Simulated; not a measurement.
# C2ZrRb2, PBE: a self-consistent calculation at fixed positions

Program: an electronic-structure code (development build), plane waves with its own PAW datasets. The cell is a known structure type with other elements put in, then strained and with its atoms displaced. It was generated, and needn't be a real material.

## Input

Lengths are in Å, energies in eV and positions fractional. Keys for the starting density, mixing and convergence are left out.

```yaml
crystal:
  lattice:
    - [5.387413, -0.064159, -0.114376]
    - [-2.74927, 4.692446, 0.042639]
    - [-0.111301, -0.016348, 5.433267]
  atoms:
    - { symbol: C, position: [0.006694, 0.012632, 0.375613] }
    - { symbol: C, position: [0.011827, 0.992945, 0.634623] }
    - { symbol: Zr, position: [0.987927, 0.986522, 0.001629] }
    - { symbol: Rb, position: [0.341281, 0.654975, 0.278436] }
    - { symbol: Rb, position: [0.685568, 0.338731, 0.730579] }
kpoints:
  mp_grid: { grid: [4, 4, 4], shift: [0.0, 0.0, 0.5] }
magnetization:
  spin_polarized: false
scf:
  occupations: { method: fermi_dirac }
  lower_state_search: "off"
hamiltonian:
  pseudopotentials: { kind: paw }
  xc: pbe
basis:
  ecutwfc: 420
```

## Result

- Free energy: -11215.6448 eV per cell, -2243.1290 eV per atom (its zero depends on the PAW datasets)
- Energy extrapolated to zero smearing: -11215.5851 eV per cell
- Valence electrons: 38
- k-points at the start of the run: 32
- Spin: not polarised

Electrons near each atom are the smooth valence density's integral over a sphere (radii in Å: C 1.06, Zr 1.40, Rb 1.40). The spheres may overlap, only waves up to 11 Å⁻¹ are summed, and the values aren't ionic charges.

| Atom | Electrons |
|---|---|
| C 1 | 4.05 |
| C 2 | 4.08 |
| Zr 3 | 10.41 |
| Rb 4 | 7.50 |
| Rb 5 | 7.50 |

Long-wave Fourier components of the smooth valence density, as its integral over the cell times exp(-iG·r), in electrons:

| h k l | d, Å | Re | Im |
|---|---|---|---|
| 0 0 1 | 5.430 | 2.49 | 0.11 |
| 1 -1 0 | 4.710 | 9.36 | 0.28 |
| 0 1 0 | 4.659 | 8.48 | 0.48 |
| 1 0 0 | 4.613 | 9.38 | 0.74 |
| 1 -1 -1 | 3.618 | -5.13 | 0.64 |
| 1 0 -1 | 3.586 | 12.6 | 0.15 |
| 0 1 -1 | 3.548 | -3.98 | 0.23 |
| 0 1 1 | 3.524 | 11.9 | 0.63 |
| 1 -1 1 | 3.501 | 12.7 | -1.11 |
| 1 0 1 | 3.450 | -4.55 | 1.62 |
| 1 -2 0 | 2.719 | 16.7 | -1.49 |
| 0 0 2 | 2.715 | -2.60 | 0.33 |
| 2 -1 0 | 2.691 | 16.4 | -1.38 |
| 1 1 0 | 2.663 | 16.2 | 0.09 |

This state isn't known to be the ground state.
